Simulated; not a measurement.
# F6Rh2Sb4Cu2Pr2, PBE: a self-consistent calculation at fixed positions

Program: an electronic-structure code (development build), plane waves with its own PAW datasets. The cell is a stack of two films. It was generated, and needn't be a real material.

## Input

Lengths are in Å, energies in eV and positions fractional. Keys for the starting density, mixing and convergence are left out.

```yaml
crystal:
  lattice:
    - [4.786006, 0.021757, -0.012647]
    - [-0.020726, -4.52882, 0.169148]
    - [-0.035277, -0.495232, 13.308166]
  atoms:
    - { symbol: F, position: [0.904273, 0.235384, 0.264675] }
    - { symbol: F, position: [0.027417, 0.675287, 0.14507] }
    - { symbol: F, position: [0.163373, 0.228294, 0.06885] }
    - { symbol: F, position: [0.38986, 0.01776, 0.271828] }
    - { symbol: F, position: [0.676778, 0.052535, 0.061968] }
    - { symbol: F, position: [0.52641, 0.525427, 0.140118] }
    - { symbol: Rh, position: [0.302213, 0.848077, 0.09013] }
    - { symbol: Rh, position: [0.86237, 0.362778, 0.102555] }
    - { symbol: Sb, position: [0.384226, 0.013921, 0.842425] }
    - { symbol: Sb, position: [0.832508, 0.454715, 0.653728] }
    - { symbol: Cu, position: [0.342075, 0.52338, 0.432399] }
    - { symbol: Cu, position: [0.845336, 0.927821, 0.429675] }
    - { symbol: Pr, position: [0.344442, 0.973318, 0.592785] }
    - { symbol: Pr, position: [0.788269, 0.479335, 0.903798] }
    - { symbol: Sb, position: [0.35328, 0.479671, 0.741064] }
    - { symbol: Sb, position: [0.822971, 0.038074, 0.735341] }
kpoints:
  mp_grid: { grid: [4, 4, 2], shift: [0.5, 0.5, 0.5] }
magnetization:
  spin_polarized: false
scf:
  occupations: { method: fermi_dirac }
  lower_state_search: "off"
hamiltonian:
  pseudopotentials: { kind: paw }
  xc: pbe
basis:
  ecutwfc: 420
```

## Result

- Free energy: -70689.3307 eV per cell, -4418.0832 eV per atom (its zero depends on the PAW datasets)
- Energy extrapolated to zero smearing: -70688.8510 eV per cell
- Valence electrons: 200
- k-points at the start of the run: 16
- Spin: not polarised

Electrons near each atom are the smooth valence density's integral over a sphere (radii in Å: F 0.96, Rh 1.40, Sb 1.40, Cu 1.40, Pr 1.40). The spheres may overlap, only waves up to 11 Å⁻¹ are summed, and the values aren't ionic charges.

| Atom | Electrons |
|---|---|
| F 1 | 6.59 |
| F 2 | 7.09 |
| F 3 | 7.07 |
| F 4 | 6.52 |
| F 5 | 6.87 |
| F 6 | 6.83 |
| Rh 7 | 17.42 |
| Rh 8 | 18.52 |
| Sb 9 | 13.58 |
| Sb 10 | 13.88 |
| Cu 11 | 17.97 |
| Cu 12 | 17.92 |
| Pr 13 | 10.58 |
| Pr 14 | 10.65 |
| Sb 15 | 13.76 |
| Sb 16 | 14.05 |

Long-wave Fourier components of the smooth valence density, as its integral over the cell times exp(-iG·r), in electrons:

| h k l | d, Å | Re | Im |
|---|---|---|---|
| 0 0 1 | 13.280 | 10.3 | 2.05 |
| 0 0 2 | 6.640 | -1.49 | -24.7 |
| 1 0 0 | 4.786 | -2.34 | 1.87 |
| 0 1 0 | 4.519 | 2.30 | -6.28 |
| 1 0 -1 | 4.509 | 6.05 | 10.5 |
| 1 0 1 | 4.495 | -3.80 | -9.07 |
| 0 0 3 | 4.427 | -13.7 | -63.7 |
| 0 1 1 | 4.379 | 5.05 | -11.8 |
| 0 1 -1 | 4.184 | -6.82 | -9.72 |
| 1 0 -2 | 3.891 | 0.27 | 8.03 |
| 1 0 2 | 3.874 | 3.77 | -14.4 |
| 0 1 2 | 3.873 | -6.68 | 23.9 |
| 0 1 -2 | 3.613 | 4.99 | 2.05 |
| 0 0 4 | 3.320 | -26.4 | 7.81 |

This state isn't known to be the ground state.
